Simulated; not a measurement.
# Ga2N4P2, a composed functional: a self-consistent calculation at fixed positions

Program: an electronic-structure code (development build), plane waves with its own PAW datasets. The cell is a known structure type with other elements put in, at an estimated volume. It was generated, and needn't be a real material.

## Input

Lengths are in Å, energies in eV and positions fractional. Keys for the starting density, mixing and convergence are left out.

```yaml
crystal:
  lattice:
    - [-2.450409, 2.450409, 3.437994]
    - [2.450409, -2.450409, 3.437994]
    - [2.450409, 2.450409, -3.437994]
  atoms:
    - { symbol: Ga, position: [0.5, 0.5, 0.0] }
    - { symbol: Ga, position: [0.25, 0.75, 0.5] }
    - { symbol: "N", position: [0.375, 0.2489, 0.3739] }
    - { symbol: "N", position: [0.7511, 0.125, 0.1261] }
    - { symbol: "N", position: [0.875, 0.0011, 0.6261] }
    - { symbol: "N", position: [0.9989, 0.625, 0.8739] }
    - { symbol: P, position: [0.0, 0.0, 0.0] }
    - { symbol: P, position: [0.75, 0.25, 0.5] }
kpoints:
  mp_grid: { grid: [5, 5, 5], shift: [0.0, 0.0, 0.0] }
magnetization:
  spin_polarized: false
scf:
  occupations: { method: methfessel_paxton, width: 0.151 }
  lower_state_search: "off"
hamiltonian:
  pseudopotentials: { kind: paw }
  xc: { exchange: { slater: 0.3, rpbe: 0.7 }, correlation: pbe }
basis:
  ecutwfc: 420
```

## Result

- Free energy: -10515.5340 eV per cell, -1314.4417 eV per atom (its zero depends on the PAW datasets)
- Energy extrapolated to zero smearing: -10515.5339 eV per cell
- Valence electrons: 56
- k-points at the start of the run: 18
- Spin: not polarised

Electrons near each atom are the smooth valence density's integral over a sphere (radii in Å: Ga 1.40, N 1.02, P 1.39). The spheres may overlap, only waves up to 11 Å⁻¹ are summed, and the values aren't ionic charges.

| Atom | Electrons |
|---|---|
| Ga 1 | 11.95 |
| Ga 2 | 11.95 |
| N 3 | 5.40 |
| N 4 | 5.40 |
| N 5 | 5.40 |
| N 6 | 5.40 |
| P 7 | 8.05 |
| P 8 | 8.05 |

Long-wave Fourier components of the smooth valence density, as its integral over the cell times exp(-iG·r), in electrons:

| h k l | d, Å | Re | Im |
|---|---|---|---|
| 0 1 0 | 3.991 | -3.68 | 3.68 |
| 0 1 -1 | 3.991 | -3.68 | -3.68 |
| 1 0 0 | 3.991 | -3.68 | -3.68 |
| 1 0 -1 | 3.991 | -3.68 | 3.68 |
| 1 -1 1 | 2.450 | 12.3 | 0.00 |
| 1 -1 -1 | 2.450 | 12.3 | 0.00 |
| 0 2 -1 | 2.441 | 17.8 | -8.04 |
| 1 1 0 | 2.441 | 17.8 | 8.04 |
| 1 1 -2 | 2.441 | 17.8 | 8.04 |
| 2 0 -1 | 2.441 | 17.8 | -8.04 |
| 0 1 1 | 2.088 | -12.3 | -5.79 |
| 0 1 -2 | 2.088 | -5.79 | 12.3 |
| 1 0 1 | 2.088 | -5.79 | 12.3 |
| 1 0 -2 | 2.088 | -12.3 | -5.79 |

This state isn't known to be the ground state.
